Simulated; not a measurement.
# Ba2Cd2Sb2F2, revPBE: a self-consistent calculation at fixed positions

Program: an electronic-structure code (development build), plane waves with its own PAW datasets. The cell is strained, with displaced atoms. It was generated, and needn't be a real material.

## Input

Lengths are in Å, energies in eV and positions fractional. Keys for the starting density, mixing and convergence are left out.

```yaml
crystal:
  lattice:
    - [4.718179, -0.048215, -0.13235]
    - [-0.048215, 4.53087, -0.073302]
    - [-0.28151, -0.155913, 10.013443]
  atoms:
    - { symbol: Ba, position: [0.257482, 0.303849, 0.326144] }
    - { symbol: Ba, position: [0.744044, 0.763401, 0.638001] }
    - { symbol: Cd, position: [0.297367, 0.777092, 0.961796] }
    - { symbol: Cd, position: [0.776295, 0.207291, 0.996595] }
    - { symbol: Sb, position: [0.308172, 0.242078, 0.820058] }
    - { symbol: Sb, position: [0.758562, 0.762868, 0.201275] }
    - { symbol: F, position: [0.250071, 0.731061, 0.491789] }
    - { symbol: F, position: [0.690302, 0.237146, 0.4869] }
kpoints:
  mp_grid: { grid: [4, 4, 2], shift: [0.0, 0.5, 0.5] }
magnetization:
  spin_polarized: false
scf:
  occupations: { method: cold, width: 0.138 }
  lower_state_search: "off"
hamiltonian:
  pseudopotentials: { kind: paw }
  xc: revpbe
basis:
  ecutwfc: 420
```

## Result

- Free energy: -43042.2774 eV per cell, -5380.2847 eV per atom (its zero depends on the PAW datasets)
- Energy extrapolated to zero smearing: -43042.2774 eV per cell
- Valence electrons: 104
- k-points at the start of the run: 16
- Spin: not polarised

Electrons near each atom are the smooth valence density's integral over a sphere (radii in Å: Ba 1.40, Cd 1.40, Sb 1.40, F 0.96). The spheres may overlap, only waves up to 11 Å⁻¹ are summed, and the values aren't ionic charges.

| Atom | Electrons |
|---|---|
| Ba 1 | 7.38 |
| Ba 2 | 7.32 |
| Cd 3 | 18.80 |
| Cd 4 | 18.71 |
| Sb 5 | 13.28 |
| Sb 6 | 13.14 |
| F 7 | 6.69 |
| F 8 | 6.69 |

Long-wave Fourier components of the smooth valence density, as its integral over the cell times exp(-iG·r), in electrons:

| h k l | d, Å | Re | Im |
|---|---|---|---|
| 0 0 1 | 9.998 | 24.6 | 2.15 |
| 0 0 2 | 4.999 | 22.5 | 11.6 |
| 1 0 0 | 4.712 | -8.66 | 0.79 |
| 0 1 0 | 4.528 | 6.99 | 0.58 |
| 1 0 -1 | 4.358 | -15.7 | 4.41 |
| 0 1 -1 | 4.176 | -0.35 | -4.95 |
| 1 0 1 | 4.172 | 13.8 | -5.69 |
| 0 1 1 | 4.075 | 16.5 | -0.26 |
| 1 0 -2 | 3.530 | -28.3 | 6.57 |
| 0 1 -2 | 3.412 | -9.44 | -1.14 |
| 1 0 2 | 3.336 | 23.8 | -4.04 |
| 0 0 3 | 3.333 | 4.12 | 14.2 |
| 0 1 2 | 3.303 | 19.9 | -1.62 |
| 1 -1 0 | 3.302 | -12.2 | 4.82 |

This state isn't known to be the ground state.
